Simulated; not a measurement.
# Pt4Eu2, a composed functional: a self-consistent calculation at fixed positions

Program: an electronic-structure code (development build), plane waves with its own PAW datasets. The cell is strained, with displaced atoms. It was generated, and needn't be a real material.

## Input

Lengths are in Å, energies in eV and positions fractional. Keys for the starting density, mixing and convergence are left out.

```yaml
crystal:
  lattice:
    - [0.077911, 4.01209, 3.938931]
    - [4.030896, 0.092819, 3.924023]
    - [4.006034, 3.97232, 0.117681]
  atoms:
    - { symbol: Pt, position: [0.629976, 0.644935, 0.617022], spin: 0.0 }
    - { symbol: Pt, position: [0.164295, 0.603515, 0.651967], spin: 0.0 }
    - { symbol: Pt, position: [0.639994, 0.613019, 0.123255], spin: 0.0 }
    - { symbol: Pt, position: [0.639136, 0.093308, 0.629779], spin: 0.0 }
    - { symbol: Eu, position: [0.98574, 0.02331, 0.967719], spin: 7.0 }
    - { symbol: Eu, position: [0.216958, 0.271305, 0.262976], spin: 7.0 }
kpoints:
  mp_grid: { grid: [4, 4, 4], shift: [0, 0, 0] }
magnetization:
  spin_polarized: true
scf:
  occupations: { method: fermi_dirac }
hamiltonian:
  pseudopotentials: { kind: paw }
  xc: { exchange: pbesol, correlation: pbesol, exx: { coeff: 0.426 } }
basis:
  ecutwfc: 420
```

## Result

- Free energy: -67228.8488 eV per cell, -11204.8081 eV per atom (its zero depends on the PAW datasets)
- Energy extrapolated to zero smearing: -67228.8454 eV per cell
- Valence electrons: 106
- k-points at the start of the run: 36
- Spin: collinear
- Total spin moment of the cell: about 14.0 μB

Electrons near each atom are the smooth valence density's integral over a sphere (radii in Å: Pt 1.40, Eu 1.40). The spheres may overlap, only waves up to 11 Å⁻¹ are summed, and the values aren't ionic charges. The spin moments are the program's own, from other spheres that don't overlap.

| Atom | Electrons | Spin moment, μB |
|---|---|---|
| Pt 1 | 17.11 | -0.09 |
| Pt 2 | 17.10 | -0.08 |
| Pt 3 | 17.08 | -0.07 |
| Pt 4 | 17.11 | -0.05 |
| Eu 5 | 14.92 | 6.96 |
| Eu 6 | 14.92 | 6.95 |

Long-wave Fourier components of the smooth valence density, as its integral over the cell times exp(-iG·r), in electrons:

| h k l | d, Å | Re | Im |
|---|---|---|---|
| 1 1 1 | 4.652 | -8.24 | -4.23 |
| 1 0 0 | 4.531 | -5.35 | 8.83 |
| 0 1 0 | 4.507 | -8.18 | 6.81 |
| 0 0 1 | 4.468 | -6.95 | 11.5 |
| 0 1 1 | 3.978 | -4.65 | 3.05 |
| 1 0 1 | 3.944 | 4.81 | 0.85 |
| 1 1 0 | 3.870 | -2.28 | -1.54 |
| 1 1 2 | 2.819 | 16.8 | -1.07 |
| 1 2 1 | 2.811 | 18.8 | -2.59 |
| 2 1 1 | 2.810 | 19.4 | 9.45 |
| 1 -1 0 | 2.783 | 18.4 | 11.1 |
| 1 0 -1 | 2.739 | 17.5 | 1.96 |
| 0 1 -1 | 2.717 | 16.9 | -5.18 |
| 1 2 2 | 2.425 | 20.9 | -15.6 |

This state isn't known to be the ground state.
